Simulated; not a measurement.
# Pd3In3Ce3, a composed functional: a self-consistent calculation at fixed positions

Program: an electronic-structure code (development build), plane waves with its own PAW datasets. The cell is disordered. It was generated, and needn't be a real material.

## Input

Lengths are in Å, energies in eV and positions fractional. Keys for the starting density, mixing and convergence are left out.

```yaml
crystal:
  lattice:
    - [7.067298, -1.379935, 0.206306]
    - [1.279873, 5.202499, -1.639107]
    - [-0.213364, 0.388621, 5.853623]
  atoms:
    - { symbol: Pd, position: [0.506336, 0.511114, 0.343366] }
    - { symbol: Pd, position: [0.620713, 0.373151, 0.883132] }
    - { symbol: In, position: [0.273073, 0.424012, 0.968853] }
    - { symbol: In, position: [0.024364, 0.695211, 0.204777] }
    - { symbol: In, position: [0.550749, 0.845355, 0.917081] }
    - { symbol: Pd, position: [0.951801, 0.408624, 0.465741] }
    - { symbol: Ce, position: [0.939088, 0.066062, 0.943331] }
    - { symbol: Ce, position: [0.702524, 0.998173, 0.420646] }
    - { symbol: Ce, position: [0.275003, 0.982928, 0.56132] }
kpoints:
  mp_grid: { grid: [3, 4, 3], shift: [0.5, 0.5, 0.0] }
magnetization:
  spin_polarized: false
scf:
  occupations: { method: fermi_dirac }
  lower_state_search: standard
hamiltonian:
  pseudopotentials: { kind: paw }
  xc: { exchange: r2scan, correlation: pbe }
basis:
  ecutwfc: 500
```

## Result

- Free energy: -57556.1008 eV per cell, -6395.1223 eV per atom (its zero depends on the PAW datasets)
- Energy extrapolated to zero smearing: -57555.7842 eV per cell
- Valence electrons: 129
- k-points at the start of the run: 18
- Spin: not polarised

Electrons near each atom are the smooth valence density's integral over a sphere (radii in Å: Pd 1.40, In 1.40, Ce 1.40). The spheres may overlap, only waves up to 11 Å⁻¹ are summed, and the values aren't ionic charges.

| Atom | Electrons |
|---|---|
| Pd 1 | 17.18 |
| Pd 2 | 17.34 |
| In 3 | 11.68 |
| In 4 | 11.81 |
| In 5 | 11.55 |
| Pd 6 | 17.19 |
| Ce 7 | 9.42 |
| Ce 8 | 9.42 |
| Ce 9 | 9.39 |

Long-wave Fourier components of the smooth valence density, as its integral over the cell times exp(-iG·r), in electrons:

| h k l | d, Å | Re | Im |
|---|---|---|---|
| 1 0 0 | 7.198 | -9.28 | 10.8 |
| 0 0 1 | 5.701 | 3.04 | -6.75 |
| 0 1 0 | 5.438 | -21.8 | -7.01 |
| 0 1 -1 | 4.507 | -12.1 | -12.9 |
| 1 0 -1 | 4.493 | -9.71 | 8.08 |
| 1 0 1 | 4.445 | -12.1 | -10.6 |
| 1 1 0 | 4.412 | 11.6 | 0.13 |
| 1 -1 0 | 4.269 | 0.30 | 3.69 |
| 1 1 -1 | 3.885 | -1.82 | 18.1 |
| 1 -1 1 | 3.758 | 14.8 | 0.23 |
| 2 0 0 | 3.599 | 25.6 | -9.47 |
| 0 1 1 | 3.537 | 13.1 | 13.3 |
| 1 1 1 | 3.194 | 16.9 | 15.8 |
| 1 -1 -1 | 3.155 | 11.7 | 4.72 |

This state isn't known to be the ground state.
